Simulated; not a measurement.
# Se2AsCu2, r2SCAN: a self-consistent calculation at fixed positions

Program: an electronic-structure code (development build), plane waves with its own PAW datasets. The cell is a known structure type with other elements put in, at an estimated volume. It was generated, and needn't be a real material.

## Input

Lengths are in Å, energies in eV and positions fractional. Keys for the starting density, mixing and convergence are left out.

```yaml
crystal:
  lattice:
    - [0.0, 3.81221008, 0.0]
    - [3.81221008, 0.0, 0.0]
    - [1.90610504, 1.90610504, -6.57576764]
  atoms:
    - { symbol: Se, position: [0.36, 0.36, 0.28] }
    - { symbol: Se, position: [0.64, 0.64, 0.72] }
    - { symbol: As, position: [0.0, 0.0, 0.0] }
    - { symbol: Cu, position: [0.75, 0.25, 0.5] }
    - { symbol: Cu, position: [0.25, 0.75, 0.5] }
kpoints:
  mp_grid: { grid: [5, 5, 3], shift: [0.0, 0.0, 0.5] }
magnetization:
  spin_polarized: false
scf:
  occupations: { method: cold, width: 0.014 }
  lower_state_search: "off"
hamiltonian:
  pseudopotentials: { kind: paw }
  xc: r2scan
basis:
  ecutwfc: 500
```

## Result

- Free energy: -29081.7622 eV per cell, -5816.3524 eV per atom (its zero depends on the PAW datasets)
- Energy extrapolated to zero smearing: -29081.7623 eV per cell
- Valence electrons: 85
- k-points at the start of the run: 24
- Spin: not polarised

Electrons near each atom are the smooth valence density's integral over a sphere (radii in Å: Se 1.40, As 1.40, Cu 1.40). The spheres may overlap, only waves up to 11 Å⁻¹ are summed, and the values aren't ionic charges.

| Atom | Electrons |
|---|---|
| Se 1 | 15.12 |
| Se 2 | 15.12 |
| As 3 | 13.48 |
| Cu 4 | 18.85 |
| Cu 5 | 18.85 |

Long-wave Fourier components of the smooth valence density, as its integral over the cell times exp(-iG·r), in electrons:

| h k l | d, Å | Re | Im |
|---|---|---|---|
| 0 0 1 | 6.576 | -27.5 | 0.00 |
| 0 1 0 | 3.662 | -4.36 | 0.00 |
| 0 1 1 | 3.662 | -4.36 | 0.00 |
| 1 0 0 | 3.662 | -4.36 | 0.00 |
| 1 0 1 | 3.662 | -4.36 | 0.00 |
| 0 0 2 | 3.288 | 19.4 | 0.00 |
| 0 1 2 | 2.877 | 28.1 | 0.00 |
| 0 1 -1 | 2.877 | 28.2 | 0.00 |
| 1 0 2 | 2.877 | 28.1 | 0.00 |
| 1 0 -1 | 2.877 | 28.2 | 0.00 |
| 1 1 1 | 2.696 | 1.70 | 0.00 |
| 1 -1 0 | 2.696 | 1.72 | 0.00 |
| 1 1 0 | 2.494 | 31.6 | 0.00 |
| 1 1 2 | 2.494 | 31.6 | 0.00 |

This state isn't known to be the ground state.
